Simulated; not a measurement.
# SnSe4Cu2Cd, PBE: a self-consistent calculation at fixed positions

Program: an electronic-structure code (development build), plane waves with its own PAW datasets. The cell is a known structure type with other elements put in, then strained and with its atoms displaced. It was generated, and needn't be a real material.

## Input

Lengths are in Å, energies in eV and positions fractional. Keys for the starting density, mixing and convergence are left out.

```yaml
crystal:
  lattice:
    - [0.184273, 5.93921, 0.052212]
    - [5.750908, 0.184273, -0.015983]
    - [2.983245, 3.010603, -5.699774]
  atoms:
    - { symbol: Sn, position: [0.477375, 0.504919, 0.021525] }
    - { symbol: Se, position: [0.394894, 0.365505, 0.782472] }
    - { symbol: Se, position: [0.555975, 0.132819, 0.305823] }
    - { symbol: Se, position: [0.871234, 0.843993, 0.742053] }
    - { symbol: Se, position: [0.146309, 0.609907, 0.258827] }
    - { symbol: Cu, position: [0.768113, 0.24085, 0.530246] }
    - { symbol: Cu, position: [0.255368, 0.699358, 0.509032] }
    - { symbol: Cd, position: [0.929647, 0.961627, 0.006581] }
kpoints:
  mp_grid: { grid: [4, 4, 3], shift: [0.0, 0.0, 0.0] }
magnetization:
  spin_polarized: false
scf:
  occupations: { method: tetrahedron }
  lower_state_search: "off"
hamiltonian:
  pseudopotentials: { kind: paw }
  xc: pbe
basis:
  ecutwfc: 420
```

## Result

- Free energy: -49406.2609 eV per cell, -6175.7826 eV per atom (its zero depends on the PAW datasets)
- Valence electrons: 136
- k-points at the start of the run: 26
- Spin: not polarised

Electrons near each atom are the smooth valence density's integral over a sphere (radii in Å: Sn 1.40, Se 1.40, Cu 1.40, Cd 1.40). The spheres may overlap, only waves up to 11 Å⁻¹ are summed, and the values aren't ionic charges.

| Atom | Electrons |
|---|---|
| Sn 1 | 12.70 |
| Se 2 | 15.16 |
| Se 3 | 15.10 |
| Se 4 | 15.23 |
| Se 5 | 15.37 |
| Cu 6 | 18.45 |
| Cu 7 | 18.48 |
| Cd 8 | 18.70 |

Long-wave Fourier components of the smooth valence density, as its integral over the cell times exp(-iG·r), in electrons:

| h k l | d, Å | Re | Im |
|---|---|---|---|
| 0 0 1 | 5.717 | -9.04 | 2.56 |
| 1 0 0 | 5.303 | -0.28 | 0.90 |
| 1 0 1 | 5.226 | -5.93 | 6.72 |
| 0 1 1 | 5.145 | 5.43 | 6.60 |
| 0 1 0 | 5.119 | -1.78 | 3.23 |
| 1 1 1 | 4.262 | -8.11 | 8.91 |
| 1 -1 0 | 4.001 | -4.73 | 5.67 |
| 1 1 0 | 3.430 | 44.6 | 59.7 |
| 1 1 2 | 3.403 | 42.6 | -41.6 |
| 1 -1 -1 | 3.304 | 56.1 | -40.1 |
| 1 -1 1 | 3.253 | 57.9 | 35.5 |
| 1 0 -1 | 3.233 | 12.9 | -0.62 |
| 0 1 2 | 3.185 | 10.3 | 3.19 |
| 1 0 2 | 3.180 | 13.3 | -1.86 |

This state isn't known to be the ground state.
